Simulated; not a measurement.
# TiK2F6, PBE: a self-consistent calculation at fixed positions

Program: an electronic-structure code (development build), plane waves with its own PAW datasets. The cell is a known structure type with other elements put in, at an estimated volume. It was generated, and needn't be a real material.

## Input

Lengths are in Å, energies in eV and positions fractional. Keys for the starting density, mixing and convergence are left out.

```yaml
crystal:
  lattice:
    - [6.130374, 0.0, 0.0]
    - [-3.065187, 5.309063, 0.0]
    - [0.0, 0.0, 4.937452]
  atoms:
    - { symbol: Ti, position: [0.0, 0.0, 0.0] }
    - { symbol: K, position: [0.6667, 0.3333, 0.3072] }
    - { symbol: K, position: [0.3333, 0.6667, 0.6928] }
    - { symbol: F, position: [0.144, 0.856, 0.2083] }
    - { symbol: F, position: [0.144, 0.288, 0.2083] }
    - { symbol: F, position: [0.712, 0.856, 0.2083] }
    - { symbol: F, position: [0.856, 0.144, 0.7917] }
    - { symbol: F, position: [0.288, 0.144, 0.7917] }
    - { symbol: F, position: [0.856, 0.712, 0.7917] }
kpoints:
  mp_grid: { grid: [4, 4, 4], shift: [0.0, 0.0, 0.0] }
magnetization:
  spin_polarized: false
scf:
  occupations: { method: cold, width: 0.0687 }
  lower_state_search: "off"
hamiltonian:
  pseudopotentials: { kind: paw }
  xc: pbe
basis:
  ecutwfc: 420
```

## Result

- Free energy: -10437.7479 eV per cell, -1159.7498 eV per atom (its zero depends on the PAW datasets)
- Energy extrapolated to zero smearing: -10437.7479 eV per cell
- Valence electrons: 72
- k-points at the start of the run: 24
- Spin: not polarised

Electrons near each atom are the smooth valence density's integral over a sphere (radii in Å: Ti 1.40, K 1.40, F 0.96). The spheres may overlap, only waves up to 11 Å⁻¹ are summed, and the values aren't ionic charges.

| Atom | Electrons |
|---|---|
| Ti 1 | 12.86 |
| K 2 | 7.77 |
| K 3 | 7.77 |
| F 4 | 6.73 |
| F 5 | 6.73 |
| F 6 | 6.73 |
| F 7 | 6.73 |
| F 8 | 6.73 |
| F 9 | 6.73 |

Long-wave Fourier components of the smooth valence density, as its integral over the cell times exp(-iG·r), in electrons:

| h k l | d, Å | Re | Im |
|---|---|---|---|
| 0 1 0 | 5.309 | 15.7 | 0.00 |
| 1 0 0 | 5.309 | 15.7 | 0.00 |
| 1 -1 0 | 5.309 | 15.7 | 0.00 |
| 0 0 1 | 4.938 | 14.6 | 0.00 |
| 0 1 1 | 3.615 | 10.6 | 0.00 |
| 0 1 -1 | 3.615 | 15.6 | 0.00 |
| 1 0 1 | 3.615 | 15.6 | 0.00 |
| 1 0 -1 | 3.615 | 10.6 | 0.00 |
| 1 -1 1 | 3.615 | 10.6 | 0.00 |
| 1 -1 -1 | 3.615 | 15.6 | 0.00 |
| 1 1 0 | 3.065 | 8.34 | 0.00 |
| 1 -2 0 | 3.065 | 8.34 | 0.00 |
| 2 -1 0 | 3.065 | 8.34 | 0.00 |
| 0 2 0 | 2.655 | -12.0 | 0.00 |

This state isn't known to be the ground state.
